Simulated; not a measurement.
# K4HgP2, PBE: a self-consistent calculation at fixed positions

Program: an electronic-structure code (development build), plane waves with its own PAW datasets. The cell is strained, with displaced atoms. It was generated, and needn't be a real material.

## Input

Lengths are in Å, energies in eV and positions fractional. Keys for the starting density, mixing and convergence are left out.

```yaml
crystal:
  lattice:
    - [2.812959, 4.892674, -0.069939]
    - [-2.818383, 4.895805, -0.062062]
    - [-0.010683, -3.383668, 9.116403]
  atoms:
    - { symbol: K, position: [0.322086, 0.424709, 0.158898] }
    - { symbol: K, position: [0.569107, 0.627179, 0.83441] }
    - { symbol: Hg, position: [0.014858, 0.00333, 0.003535] }
    - { symbol: P, position: [0.015604, 0.086102, 0.255614] }
    - { symbol: P, position: [0.893279, 0.883981, 0.700928] }
    - { symbol: K, position: [0.2419, 0.193247, 0.63221] }
    - { symbol: K, position: [0.821452, 0.812948, 0.372331] }
kpoints:
  mp_grid: { grid: [4, 4, 2], shift: [0.0, 0.5, 0.0] }
magnetization:
  spin_polarized: false
scf:
  occupations: { method: gaussian, width: 0.1475 }
  lower_state_search: "off"
hamiltonian:
  pseudopotentials: { kind: paw }
  xc: pbe
basis:
  ecutwfc: 420
```

## Result

- Free energy: -21477.8932 eV per cell, -3068.2705 eV per atom (its zero depends on the PAW datasets)
- Energy extrapolated to zero smearing: -21477.8932 eV per cell
- Valence electrons: 66
- k-points at the start of the run: 16
- Spin: not polarised

Electrons near each atom are the smooth valence density's integral over a sphere (radii in Å: K 1.40, Hg 1.40, P 1.39). The spheres may overlap, only waves up to 11 Å⁻¹ are summed, and the values aren't ionic charges.

| Atom | Electrons |
|---|---|
| K 1 | 7.85 |
| K 2 | 7.84 |
| Hg 3 | 18.66 |
| P 4 | 4.44 |
| P 5 | 4.24 |
| K 6 | 7.85 |
| K 7 | 7.88 |

Long-wave Fourier components of the smooth valence density, as its integral over the cell times exp(-iG·r), in electrons:

| h k l | d, Å | Re | Im |
|---|---|---|---|
| 0 0 1 | 9.070 | 14.6 | -0.24 |
| 1 1 -1 | 4.838 | 13.2 | -2.21 |
| 0 1 0 | 4.797 | 16.4 | 1.92 |
| 1 0 0 | 4.789 | 16.9 | -3.55 |
| 1 0 -1 | 4.615 | 8.86 | 2.14 |
| 0 1 -1 | 4.612 | 7.93 | -0.25 |
| 1 1 0 | 4.565 | 10.8 | 2.20 |
| 0 0 2 | 4.535 | 2.67 | -2.80 |
| 1 1 -2 | 4.024 | 6.38 | -4.68 |
| 0 1 1 | 3.947 | 4.81 | -0.17 |
| 1 0 1 | 3.935 | 7.34 | -8.60 |
| 1 0 -2 | 3.661 | 30.8 | 0.58 |
| 0 1 -2 | 3.655 | 30.4 | -0.81 |
| 1 1 1 | 3.591 | 31.6 | -4.73 |

This state isn't known to be the ground state.
